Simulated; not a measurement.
# Pd2InNd, PBE: a self-consistent calculation at fixed positions

Program: an electronic-structure code (development build), plane waves with its own PAW datasets. The cell is a known structure type with other elements put in, then strained and with its atoms displaced. It was generated, and needn't be a real material.

## Input

Lengths are in Å, energies in eV and positions fractional. Keys for the starting density, mixing and convergence are left out.

```yaml
crystal:
  lattice:
    - [-0.096672, 3.491814, 3.373925]
    - [3.489658, -0.111018, 3.388271]
    - [3.449452, 3.465954, -0.070812]
  atoms:
    - { symbol: Pd, position: [0.24521, 0.239214, 0.260988] }
    - { symbol: Pd, position: [0.735448, 0.749125, 0.761871] }
    - { symbol: In, position: [0.993863, 0.012405, 0.974839] }
    - { symbol: Nd, position: [0.515576, 0.497552, 0.487188] }
kpoints:
  mp_grid: { grid: [5, 5, 5], shift: [0.5, 0.0, 0.0] }
magnetization:
  spin_polarized: false
scf:
  occupations: { method: fermi_dirac }
  lower_state_search: "off"
hamiltonian:
  pseudopotentials: { kind: paw }
  xc: pbe
basis:
  ecutwfc: 420
```

## Result

- Free energy: -26875.7028 eV per cell, -6718.9257 eV per atom (its zero depends on the PAW datasets)
- Energy extrapolated to zero smearing: -26875.3987 eV per cell
- Valence electrons: 63
- k-points at the start of the run: 63
- Spin: not polarised

Electrons near each atom are the smooth valence density's integral over a sphere (radii in Å: Pd 1.40, In 1.40, Nd 1.40). The spheres may overlap, only waves up to 11 Å⁻¹ are summed, and the values aren't ionic charges.

| Atom | Electrons |
|---|---|
| Pd 1 | 17.23 |
| Pd 2 | 17.23 |
| In 3 | 11.45 |
| Nd 4 | 11.57 |

Long-wave Fourier components of the smooth valence density, as the integral over the cell of the density times exp(-iG·r), in electrons:

| h k l | d, Å | Re | Im |
|---|---|---|---|
| 0 1 0 | 4.089 | 1.34 | -0.84 |
| 1 0 0 | 4.067 | -0.33 | 1.18 |
| 0 0 1 | 4.031 | 0.51 | 0.75 |
| 1 1 1 | 3.922 | 0.41 | 1.11 |
| 1 0 1 | 3.532 | -9.89 | 1.84 |
| 0 1 1 | 3.515 | -9.76 | 2.37 |
| 1 1 0 | 3.415 | -9.57 | -3.46 |
| 1 -1 0 | 2.542 | 31.4 | 0.64 |
| 0 1 -1 | 2.486 | 30.4 | 0.35 |
| 1 0 -1 | 2.471 | 30.2 | 0.97 |
| 1 1 2 | 2.444 | 29.8 | 1.15 |
| 1 2 1 | 2.429 | 29.8 | 1.49 |
| 2 1 1 | 2.425 | 29.6 | 2.11 |
| 1 -1 1 | 2.157 | 0.32 | 1.60 |

This state isn't known to be the ground state. Spin polarisation was switched off, and a magnetic state may lie much lower.
